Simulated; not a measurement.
# Rb2Zn8As3P3, a composed functional: a self-consistent calculation at fixed positions

Program: an electronic-structure code (development build), plane waves with its own PAW datasets. The cell is a stack of two films. It was generated, and needn't be a real material.

## Input

Lengths are in Å, energies in eV and positions fractional. Keys for the starting density, mixing and convergence are left out.

```yaml
crystal:
  lattice:
    - [10.110321, -0.050174, -0.086155]
    - [-0.02022, 4.096984, -0.037016]
    - [-0.07758, -0.082711, 9.186754]
  atoms:
    - { symbol: Rb, position: [0.229703, 0.278972, 0.122284] }
    - { symbol: Zn, position: [0.892468, 0.244811, 0.355847] }
    - { symbol: Zn, position: [0.889764, 0.757518, 0.118518] }
    - { symbol: Zn, position: [0.588395, 0.281168, 0.352265] }
    - { symbol: Zn, position: [0.576415, 0.748279, 0.121742] }
    - { symbol: As, position: [0.022859, 0.791277, 0.34774] }
    - { symbol: As, position: [0.45133, 0.758296, 0.351561] }
    - { symbol: As, position: [0.730748, 0.266416, 0.11992] }
    - { symbol: Rb, position: [0.534822, 0.504963, 0.843073] }
    - { symbol: Zn, position: [0.204691, 0.515166, 0.632958] }
    - { symbol: Zn, position: [0.191768, 0.03543, 0.842207] }
    - { symbol: Zn, position: [0.882505, 0.54202, 0.618035] }
    - { symbol: Zn, position: [0.88583, 0.015544, 0.849043] }
    - { symbol: P, position: [0.324746, 0.009478, 0.625194] }
    - { symbol: P, position: [0.764346, 0.040118, 0.630526] }
    - { symbol: P, position: [0.040679, 0.533053, 0.841052] }
kpoints:
  mp_grid: { grid: [2, 5, 2], shift: [0.0, 0.5, 0.0] }
magnetization:
  spin_polarized: false
scf:
  occupations: { method: fermi_dirac, width: 0.0542 }
  lower_state_search: "off"
hamiltonian:
  pseudopotentials: { kind: paw }
  xc: { exchange: r2scan, correlation: pbe }
basis:
  ecutwfc: 500
```

## Result

- Free energy: -50025.8917 eV per cell, -3126.6182 eV per atom (its zero depends on the PAW datasets)
- Energy extrapolated to zero smearing: -50025.8841 eV per cell
- Valence electrons: 174
- k-points at the start of the run: 12
- Spin: not polarised

Electrons near each atom are the smooth valence density's integral over a sphere (radii in Å: Rb 1.40, Zn 1.40, As 1.40, P 1.39). The spheres may overlap, only waves up to 11 Å⁻¹ are summed, and the values aren't ionic charges.

| Atom | Electrons |
|---|---|
| Rb 1 | 7.48 |
| Zn 2 | 11.28 |
| Zn 3 | 11.16 |
| Zn 4 | 11.17 |
| Zn 5 | 11.24 |
| As 6 | 14.15 |
| As 7 | 14.05 |
| As 8 | 14.23 |
| Rb 9 | 7.49 |
| Zn 10 | 11.21 |
| Zn 11 | 11.23 |
| Zn 12 | 11.27 |
| Zn 13 | 11.19 |
| P 14 | 4.42 |
| P 15 | 4.50 |
| P 16 | 4.57 |

Long-wave Fourier components of the smooth valence density, as its integral over the cell times exp(-iG·r), in electrons:

| h k l | d, Å | Re | Im |
|---|---|---|---|
| 1 0 0 | 10.109 | 17.0 | 20.3 |
| 0 0 1 | 9.185 | -0.56 | -20.3 |
| 1 0 -1 | 6.856 | -25.1 | -5.97 |
| 1 0 1 | 6.741 | 19.4 | 25.4 |
| 2 0 0 | 5.054 | 8.16 | 8.60 |
| 0 0 2 | 4.592 | -22.5 | 5.16 |
| 2 0 -1 | 4.460 | -11.8 | 12.7 |
| 2 0 1 | 4.396 | -17.3 | -34.4 |
| 1 0 -2 | 4.208 | -12.9 | 2.34 |
| 1 0 2 | 4.154 | 8.37 | 3.39 |
| 0 1 0 | 4.096 | -2.28 | 6.52 |
| 1 -1 0 | 3.810 | -2.93 | -2.39 |
| 1 1 0 | 3.783 | 17.4 | 0.10 |
| 0 1 -1 | 3.767 | 7.47 | -2.64 |

This state isn't known to be the ground state.
